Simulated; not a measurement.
# Sr2Ti2N4, a composed functional: a self-consistent calculation at fixed positions

Program: an electronic-structure code (development build), plane waves with its own PAW datasets. The cell is a known structure type with other elements put in, at an estimated volume. It was generated, and needn't be a real material.

## Input

Lengths are in Å, energies in eV and positions fractional. Keys for the starting density, mixing and convergence are left out.

```yaml
crystal:
  lattice:
    - [4.089962, 0.0, 0.0]
    - [0.0, 3.754578, 0.0]
    - [0.0, 0.0, 7.837059]
  atoms:
    - { symbol: Sr, position: [0.086, 0.0, 0.849] }
    - { symbol: Sr, position: [0.586, 0.5, 0.151] }
    - { symbol: Ti, position: [0.082, 0.0, 0.41] }
    - { symbol: Ti, position: [0.582, 0.5, 0.59] }
    - { symbol: "N", position: [0.5884, 0.0, 0.4726] }
    - { symbol: "N", position: [0.0884, 0.5, 0.5274] }
    - { symbol: "N", position: [0.1197, 0.0, 0.1627] }
    - { symbol: "N", position: [0.6197, 0.5, 0.8373] }
kpoints:
  mp_grid: { grid: [5, 5, 3], shift: [0.5, 0.0, 0.5] }
magnetization:
  spin_polarized: false
scf:
  occupations: { method: gaussian, width: 0.0215 }
  lower_state_search: "off"
hamiltonian:
  pseudopotentials: { kind: paw }
  xc:
    exchange: { pbe: { weight: 1.0, kappa: 0.543, mu: 0.1309 } }
    correlation: lyp
basis:
  ecutwfc: 420
```

## Result

- Free energy: -13440.0198 eV per cell, -1680.0025 eV per atom (its zero depends on the PAW datasets)
- Energy extrapolated to zero smearing: -13440.0198 eV per cell
- Valence electrons: 64
- k-points at the start of the run: 18
- Spin: not polarised

Electrons near each atom are the smooth valence density's integral over a sphere (radii in Å: Sr 1.40, Ti 1.40, N 1.02). The spheres may overlap, only waves up to 11 Å⁻¹ are summed, and the values aren't ionic charges.

| Atom | Electrons |
|---|---|
| Sr 1 | 8.13 |
| Sr 2 | 8.13 |
| Ti 3 | 11.51 |
| Ti 4 | 11.51 |
| N 5 | 4.90 |
| N 6 | 4.90 |
| N 7 | 4.78 |
| N 8 | 4.78 |

Long-wave Fourier components of the smooth valence density, as the integral over the cell of the density times exp(-iG·r), in electrons:

| h k l | d, Å | Re | Im |
|---|---|---|---|
| 0 0 1 | 7.837 | -12.7 | 0.00 |
| 0 0 2 | 3.918 | 7.29 | 0.00 |
| 1 0 1 | 3.626 | -3.63 | -3.66 |
| 1 0 -1 | 3.626 | 3.63 | 3.66 |
| 0 1 1 | 3.386 | 0.00 | -7.77 |
| 0 1 -1 | 3.386 | 0.00 | 7.77 |
| 1 0 2 | 2.829 | 5.15 | 11.6 |
| 1 0 -2 | 2.829 | -5.15 | -11.6 |
| 1 1 0 | 2.766 | 18.3 | -12.1 |
| 1 -1 0 | 2.766 | 18.3 | -12.1 |
| 0 1 2 | 2.711 | 0.00 | 16.3 |
| 0 1 -2 | 2.711 | 0.00 | -16.3 |
| 0 0 3 | 2.612 | -17.4 | 0.00 |
| 1 1 1 | 2.608 | 1.87 | -2.36 |

This state isn't known to be the ground state.
